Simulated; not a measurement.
# Sn4As4, r2SCAN with spin-orbit coupling: a self-consistent calculation at fixed positions

Program: an electronic-structure code (development build), plane waves with its own PAW datasets. The cell is strained, with displaced atoms. It was generated, and needn't be a real material.

## Input

Lengths are in Å, energies in eV and positions fractional. Keys for the starting density, mixing and convergence are left out.

```yaml
crystal:
  lattice:
    - [-2.898059, 5.85586, 2.867775]
    - [2.918808, -2.988177, 5.876792]
    - [2.890713, 2.931422, -0.01433]
  atoms:
    - { symbol: Sn, position: [0.007634, 0.012288, 0.028378] }
    - { symbol: Sn, position: [0.994983, 0.509376, 0.46012] }
    - { symbol: Sn, position: [0.514431, 0.71177, 0.701378] }
    - { symbol: Sn, position: [0.496464, 0.260609, 0.219769] }
    - { symbol: As, position: [0.249701, 0.360647, 0.844089] }
    - { symbol: As, position: [0.244227, 0.888564, 0.38659] }
    - { symbol: As, position: [0.717713, 0.093024, 0.607747] }
    - { symbol: As, position: [0.762162, 0.632168, 0.137778] }
kpoints:
  mp_grid: { grid: [3, 3, 5], shift: [0.0, 0.5, 0.0] }
magnetization:
  noncollinear: true
  spin_orbit: true
scf:
  occupations: { method: gaussian, width: 0.014 }
hamiltonian:
  pseudopotentials: { kind: paw_fr }
  xc: r2scan
basis:
  ecutwfc: 500
```

## Result

- Free energy: -43559.6505 eV per cell, -5444.9563 eV per atom (its zero depends on the PAW datasets)
- Energy extrapolated to zero smearing: -43559.6503 eV per cell
- Valence electrons: 116
- k-points at the start of the run: 23
- Spin: spinor wavefunctions, with every site's spin moment under 0.01 μB

Electrons near each atom are the smooth valence density's integral over a sphere (radii in Å: Sn 1.40, As 1.40). The spheres may overlap, only waves up to 11 Å⁻¹ are summed, and the values aren't ionic charges.

| Atom | Electrons |
|---|---|
| Sn 1 | 12.13 |
| Sn 2 | 12.10 |
| Sn 3 | 12.15 |
| Sn 4 | 12.11 |
| As 5 | 14.04 |
| As 6 | 13.95 |
| As 7 | 13.94 |
| As 8 | 14.12 |

Long-wave Fourier components of the smooth valence density, as its integral over the cell times exp(-iG·r), in electrons:

| h k l | d, Å | Re | Im |
|---|---|---|---|
| 0 1 0 | 7.090 | 0.16 | 0.32 |
| 1 0 0 | 6.699 | -1.15 | 0.32 |
| 1 -1 0 | 5.380 | 6.37 | -3.47 |
| 1 1 0 | 4.481 | -4.31 | 1.67 |
| 1 0 1 | 3.943 | 6.05 | -6.37 |
| 0 0 1 | 3.927 | -4.78 | -3.98 |
| 1 -1 1 | 3.545 | -2.02 | -0.53 |
| 0 2 0 | 3.545 | 4.19 | -4.91 |
| 0 1 1 | 3.497 | 0.29 | -6.42 |
| 1 -2 0 | 3.398 | -8.72 | 0.52 |
| 0 1 -1 | 3.376 | -8.38 | -4.77 |
| 1 1 1 | 3.355 | -7.17 | -0.36 |
| 2 0 0 | 3.349 | -6.87 | -4.93 |
| 2 -1 0 | 3.266 | -3.77 | -4.62 |

This state isn't known to be the ground state.
